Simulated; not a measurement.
# Ni4SnV2, HSE06: a self-consistent calculation at fixed positions

Program: an electronic-structure code (development build), plane waves with its own PAW datasets. The cell is a crystal's, with a point defect. It was generated, and needn't be a real material.

## Input

Lengths are in Å, energies in eV and positions fractional. Keys for the starting density, mixing and convergence are left out.

```yaml
crystal:
  lattice:
    - [-6.102886, 3.11542, 3.175814]
    - [2.948453, 0.003789, 2.966045]
    - [2.992926, 3.039071, -0.040685]
  atoms:
    - { symbol: Ni, position: [0.134335, 0.375445, 0.36764] }
    - { symbol: Ni, position: [0.638831, 0.835309, 0.893045] }
    - { symbol: Ni, position: [0.347836, 0.135126, 0.077721] }
    - { symbol: Ni, position: [0.863957, 0.61367, 0.621047] }
    - { symbol: Sn, position: [0.497286, 0.484306, 0.535881] }
    - { symbol: V, position: [0.242795, 0.715868, 0.746066] }
    - { symbol: V, position: [0.749144, 0.262701, 0.254223] }
kpoints:
  mp_grid: { grid: [2, 3, 3], shift: [0, 0, 0] }
magnetization:
  spin_polarized: false
scf:
  occupations: { method: fermi_dirac }
hamiltonian:
  pseudopotentials: { kind: paw }
  xc: hse06
basis:
  ecutwfc: 420
```

## Result

The hybrid ran on the mesh above. Its free energy and density were then corrected to a 3×5×5 mesh, by adding the change that a PBE run showed between the two meshes.

- Free energy: -35197.8327 eV per cell, -5028.2618 eV per atom (its zero depends on the PAW datasets)
- Valence electrons: 112
- k-points at the start of the run: 10
- Spin: not polarised

Electrons near each atom are the smooth valence density's integral over a sphere (radii in Å: Ni 1.38, Sn 1.40, V 1.40). The spheres may overlap, only waves up to 11 Å⁻¹ are summed, and the values aren't ionic charges.

| Atom | Electrons |
|---|---|
| Ni 1 | 17.56 |
| Ni 2 | 17.81 |
| Ni 3 | 17.80 |
| Ni 4 | 17.54 |
| Sn 5 | 12.53 |
| V 6 | 11.99 |
| V 7 | 11.96 |

Long-wave Fourier components of the smooth valence density, as its integral over the cell times exp(-iG·r), in electrons:

| h k l | d, Å | Re | Im |
|---|---|---|---|
| 1 0 0 | 7.161 | -10.2 | -0.95 |
| 0 0 1 | 3.666 | -5.62 | 3.70 |
| 0 1 0 | 3.601 | -16.3 | -0.23 |
| 1 -1 -1 | 3.589 | -5.63 | -3.30 |
| 2 0 0 | 3.580 | -20.3 | -1.29 |
| 1 0 -1 | 3.518 | -9.32 | 1.79 |
| 0 1 1 | 3.454 | -6.48 | -2.02 |
| 1 -1 0 | 3.449 | 0.26 | -0.43 |
| 1 0 1 | 3.057 | -28.6 | -5.94 |
| 1 1 0 | 3.026 | -30.0 | -2.31 |
| 2 -1 -1 | 3.009 | -29.4 | 5.40 |
| 2 0 -1 | 2.815 | -6.06 | -2.33 |
| 1 1 1 | 2.784 | -11.3 | -2.78 |
| 2 -1 0 | 2.773 | -10.1 | 0.21 |

This state isn't known to be the ground state.
